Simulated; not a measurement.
# Zn2GaNiS4, r2SCAN: a self-consistent calculation at fixed positions

Program: an electronic-structure code (development build), plane waves with its own PAW datasets. The cell is a known structure type with other elements put in, then strained and with its atoms displaced. It was generated, and needn't be a real material.

## Input

Lengths are in Å, energies in eV and positions fractional. Keys for the starting density, mixing and convergence are left out.

```yaml
crystal:
  lattice:
    - [-0.0242, 5.21986, -0.070365]
    - [5.188292, -0.0242, 0.013395]
    - [2.568824, 2.66729, -5.212166]
  atoms:
    - { symbol: Zn, position: [0.833643, 0.307255, 0.404794] }
    - { symbol: Zn, position: [0.236046, 0.699188, 0.525824] }
    - { symbol: Ga, position: [0.04263, 0.032986, 0.926881] }
    - { symbol: Ni, position: [0.524229, 0.495122, 0.993656] }
    - { symbol: S, position: [0.587693, 0.635062, 0.235381] }
    - { symbol: S, position: [0.383711, 0.887576, 0.746266] }
    - { symbol: S, position: [0.169765, 0.077427, 0.267274] }
    - { symbol: S, position: [0.859804, 0.402349, 0.709365] }
kpoints:
  mp_grid: { grid: [4, 4, 4], shift: [0.0, 0.0, 0.0] }
magnetization:
  spin_polarized: false
scf:
  occupations: { method: fermi_dirac }
  lower_state_search: "off"
hamiltonian:
  pseudopotentials: { kind: paw }
  xc: r2scan
basis:
  ecutwfc: 500
```

## Result

- Free energy: -19913.5455 eV per cell, -2489.1932 eV per atom (its zero depends on the PAW datasets)
- Energy extrapolated to zero smearing: -19913.4672 eV per cell
- Valence electrons: 79
- k-points at the start of the run: 36
- Spin: not polarised

Electrons near each atom are the smooth valence density's integral over a sphere (radii in Å: Zn 1.40, Ga 1.40, Ni 1.38, S 1.32). The spheres may overlap, only waves up to 11 Å⁻¹ are summed, and the values aren't ionic charges.

| Atom | Electrons |
|---|---|
| Zn 1 | 11.52 |
| Zn 2 | 12.17 |
| Ga 3 | 12.29 |
| Ni 4 | 18.03 |
| S 5 | 5.67 |
| S 6 | 5.64 |
| S 7 | 5.56 |
| S 8 | 5.77 |

Long-wave Fourier components of the smooth valence density, as its integral over the cell times exp(-iG·r), in electrons:

| h k l | d, Å | Re | Im |
|---|---|---|---|
| 0 0 1 | 5.182 | 6.04 | 1.27 |
| 1 0 1 | 4.712 | -6.71 | 4.74 |
| 0 1 0 | 4.649 | -11.2 | -1.03 |
| 0 1 1 | 4.630 | -5.21 | 1.43 |
| 1 0 0 | 4.611 | -1.37 | -2.85 |
| 1 -1 0 | 3.696 | 5.70 | -1.60 |
| 1 1 1 | 3.662 | 6.88 | -1.34 |
| 1 -1 1 | 3.042 | 38.3 | -7.91 |
| 1 1 2 | 3.013 | 37.0 | 16.8 |
| 1 -1 -1 | 2.978 | 36.0 | -3.69 |
| 1 1 0 | 2.970 | 34.4 | -19.2 |
| 1 0 2 | 2.917 | -10.5 | 5.58 |
| 0 1 -1 | 2.882 | 3.73 | -6.64 |
| 0 1 2 | 2.869 | -1.21 | 7.63 |

This state isn't known to be the ground state.
